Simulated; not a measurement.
# TlClO4, PBE: a self-consistent calculation at fixed positions

Program: an electronic-structure code (development build), plane waves with its own PAW datasets. The cell is a slab in vacuum. It was generated, and needn't be a real material.

## Input

Lengths are in Å, energies in eV and positions fractional. Keys for the starting density, mixing and convergence are left out.

```yaml
crystal:
  lattice:
    - [5.196113, 0.0, 0.0]
    - [2.606257, 4.502697, 0.0]
    - [0.0, 0.0, 19.88279948]
  atoms:
    - { symbol: Tl, position: [0.572825, 0.536943, 0.42750519] }
    - { symbol: Cl, position: [0.229426, 0.254244, 0.53903664] }
    - { symbol: O, position: [0.375149, 0.392877, 0.56846429] }
    - { symbol: O, position: [0.225004, 0.232111, 0.45349644] }
    - { symbol: O, position: [0.420618, 0.876271, 0.57249481] }
    - { symbol: O, position: [0.899667, 0.373523, 0.56516457] }
kpoints:
  mp_grid: { grid: [4, 4, 1], shift: [0.5, 0.0, 0.0] }
magnetization:
  spin_polarized: false
scf:
  occupations: { method: fermi_dirac }
  lower_state_search: "off"
hamiltonian:
  pseudopotentials: { kind: paw }
  xc: pbe
efield:
  axis: 3
  dipole_correction: true
  amplitude: 0.016
basis:
  ecutwfc: 420
```

## Result

- Free energy: -14781.5272 eV per cell, -2463.5879 eV per atom (its zero depends on the PAW datasets)
- Energy extrapolated to zero smearing: -14781.5258 eV per cell
- Valence electrons: 44
- k-points at the start of the run: 8
- Spin: not polarised

Electrons near each atom are the smooth valence density's integral over a sphere (radii in Å: Tl 1.40, Cl 1.28, O 0.95). The spheres may overlap, only waves up to 11 Å⁻¹ are summed, and the values aren't ionic charges.

| Atom | Electrons |
|---|---|
| Tl 1 | 11.06 |
| Cl 2 | 8.50 |
| O 3 | 5.90 |
| O 4 | 5.56 |
| O 5 | 5.39 |
| O 6 | 5.62 |

Long-wave Fourier components of the smooth valence density, as its integral over the cell times exp(-iG·r), in electrons:

| h k l | d, Å | Re | Im |
|---|---|---|---|
| 0 0 1 | 19.883 | -40.0 | 1.97 |
| 0 0 2 | 9.941 | 29.3 | -3.74 |
| 0 0 3 | 6.628 | -14.7 | 5.00 |
| 0 0 4 | 4.971 | -0.13 | -5.44 |
| 1 1 0 | 4.504 | -4.23 | -13.0 |
| 0 1 0 | 4.503 | -12.6 | -11.0 |
| 1 0 0 | 4.497 | -11.1 | -8.82 |
| 1 1 1 | 4.393 | 3.61 | 8.22 |
| 1 1 -1 | 4.393 | 5.20 | 15.3 |
| 0 1 1 | 4.391 | 12.9 | 12.9 |
| 0 1 -1 | 4.391 | 9.58 | 8.13 |
| 1 0 1 | 4.386 | 12.5 | 10.2 |
| 1 0 -1 | 4.386 | 6.93 | 6.71 |
| 1 1 2 | 4.103 | -3.48 | -2.23 |

This state isn't known to be the ground state.
